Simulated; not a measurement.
# Ni2Hf4, r2SCAN: a self-consistent calculation at fixed positions

Program: an electronic-structure code (development build), plane waves with its own PAW datasets. The cell is a slab in vacuum. It was generated, and needn't be a real material.

## Input

Lengths are in Å, energies in eV and positions fractional. Keys for the starting density, mixing and convergence are left out.

```yaml
crystal:
  lattice:
    - [5.171368, 0.0, 0.0]
    - [-2.735391, -4.550224, 0.0]
    - [0.0, 0.0, 20.55822541]
  atoms:
    - { symbol: Ni, position: [0.120937, 0.098931, 0.45513395], spin: 2.0 }
    - { symbol: Ni, position: [0.564198, 0.598127, 0.46022751], spin: 2.0 }
    - { symbol: Hf, position: [0.127958, 0.615619, 0.41345981] }
    - { symbol: Hf, position: [0.864806, 0.673369, 0.58654019] }
    - { symbol: Hf, position: [0.575313, 0.084784, 0.4945325] }
    - { symbol: Hf, position: [0.24853, 0.477331, 0.57690186] }
kpoints:
  mp_grid: { grid: [4, 4, 1], shift: [0.5, 0.5, 0.0] }
magnetization:
  spin_polarized: true
scf:
  occupations: { method: fermi_dirac }
hamiltonian:
  pseudopotentials: { kind: paw }
  xc: r2scan
efield:
  axis: 3
  dipole_correction: true
basis:
  ecutwfc: 500
```

## Result

- Free energy: -74615.9388 eV per cell, -12435.9898 eV per atom (its zero depends on the PAW datasets)
- Energy extrapolated to zero smearing: -74615.8055 eV per cell
- Valence electrons: 140
- k-points at the start of the run: 8
- Spin: collinear
- Total spin moment of the cell: about 0.9 μB

Electrons near each atom are the smooth valence density's integral over a sphere (radii in Å: Ni 1.38, Hf 1.40). The spheres may overlap, only waves up to 11 Å⁻¹ are summed, and the values aren't ionic charges. The spin moments are the program's own, from other spheres that don't overlap.

| Atom | Electrons | Spin moment, μB |
|---|---|---|
| Ni 1 | 17.60 | 0.03 |
| Ni 2 | 17.71 | 0.04 |
| Hf 3 | 23.82 | -0.08 |
| Hf 4 | 23.89 | 0.27 |
| Hf 5 | 23.88 | -0.08 |
| Hf 6 | 23.94 | 0.20 |

Long-wave Fourier components of the smooth valence density, as its integral over the cell times exp(-iG·r), in electrons:

| h k l | d, Å | Re | Im |
|---|---|---|---|
| 0 0 1 | 20.558 | -127 | 1.69 |
| 0 0 2 | 10.279 | 92.6 | -1.02 |
| 0 0 3 | 6.853 | -47.5 | -3.21 |
| 0 0 4 | 5.140 | 4.88 | 10.6 |
| 1 -1 0 | 4.559 | -0.97 | 2.82 |
| 0 1 0 | 4.550 | -28.4 | 19.0 |
| 1 -1 1 | 4.451 | 1.82 | 5.39 |
| 1 -1 -1 | 4.451 | -1.08 | -11.3 |
| 0 1 1 | 4.443 | 20.5 | -22.3 |
| 0 1 -1 | 4.443 | 24.1 | -6.93 |
| 1 0 0 | 4.432 | 6.55 | -15.4 |
| 1 0 1 | 4.333 | -9.78 | 13.6 |
| 1 0 -1 | 4.333 | 4.71 | 12.0 |
| 1 -1 2 | 4.168 | -0.98 | -9.34 |

This state isn't known to be the ground state.
